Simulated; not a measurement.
# WSb2, a composed functional: a self-consistent calculation at fixed positions

Program: an electronic-structure code (development build), plane waves with its own PAW datasets. The cell is a known structure type with other elements put in, then strained and with its atoms displaced. It was generated, and needn't be a real material.

## Input

Lengths are in Å, energies in eV and positions fractional. Keys for the starting density, mixing and convergence are left out.

```yaml
crystal:
  lattice:
    - [0.038182, 3.817463, 0.021114]
    - [3.693486, 0.038182, 0.001413]
    - [1.864101, 1.901923, -4.389787]
  atoms:
    - { symbol: W, position: [0.053244, 0.966396, 0.01518] }
    - { symbol: Sb, position: [0.405202, 0.331542, 0.293697] }
    - { symbol: Sb, position: [0.61385, 0.738082, 0.697553] }
kpoints:
  mp_grid: { grid: [5, 5, 4], shift: [0.5, 0.0, 0.5] }
magnetization:
  spin_polarized: false
scf:
  occupations: { method: gaussian, width: 0.0744 }
  lower_state_search: "off"
hamiltonian:
  pseudopotentials: { kind: paw }
  xc: { exchange: r2scan, correlation: pbe }
basis:
  ecutwfc: 500
```

## Result

- Free energy: -23388.9436 eV per cell, -7796.3145 eV per atom (its zero depends on the PAW datasets)
- Energy extrapolated to zero smearing: -23388.9365 eV per cell
- Valence electrons: 44
- k-points at the start of the run: 50
- Spin: not polarised

Electrons near each atom are the smooth valence density's integral over a sphere (radii in Å: W 1.40, Sb 1.40). The spheres may overlap, only waves up to 11 Å⁻¹ are summed, and the values aren't ionic charges.

| Atom | Electrons |
|---|---|
| W 1 | 12.38 |
| Sb 2 | 13.34 |
| Sb 3 | 13.42 |

Long-wave Fourier components of the smooth valence density, as its integral over the cell times exp(-iG·r), in electrons:

| h k l | d, Å | Re | Im |
|---|---|---|---|
| 0 0 1 | 4.401 | 3.34 | -1.14 |
| 1 0 0 | 3.516 | -7.65 | -1.94 |
| 1 0 1 | 3.487 | 0.87 | -3.40 |
| 0 1 0 | 3.406 | 2.66 | 3.05 |
| 0 1 1 | 3.405 | -7.53 | 4.09 |
| 1 1 1 | 2.681 | 21.8 | -5.40 |
| 1 -1 0 | 2.627 | 17.9 | -1.31 |
| 1 0 -1 | 2.339 | 16.3 | -2.25 |
| 1 0 2 | 2.313 | 18.2 | -2.63 |
| 1 1 0 | 2.299 | 0.29 | 0.70 |
| 0 1 -1 | 2.298 | 18.1 | -1.82 |
| 0 1 2 | 2.296 | 15.5 | -1.59 |
| 1 1 2 | 2.281 | 1.53 | -0.79 |
| 1 -1 -1 | 2.263 | 8.46 | -1.55 |

This state isn't known to be the ground state.
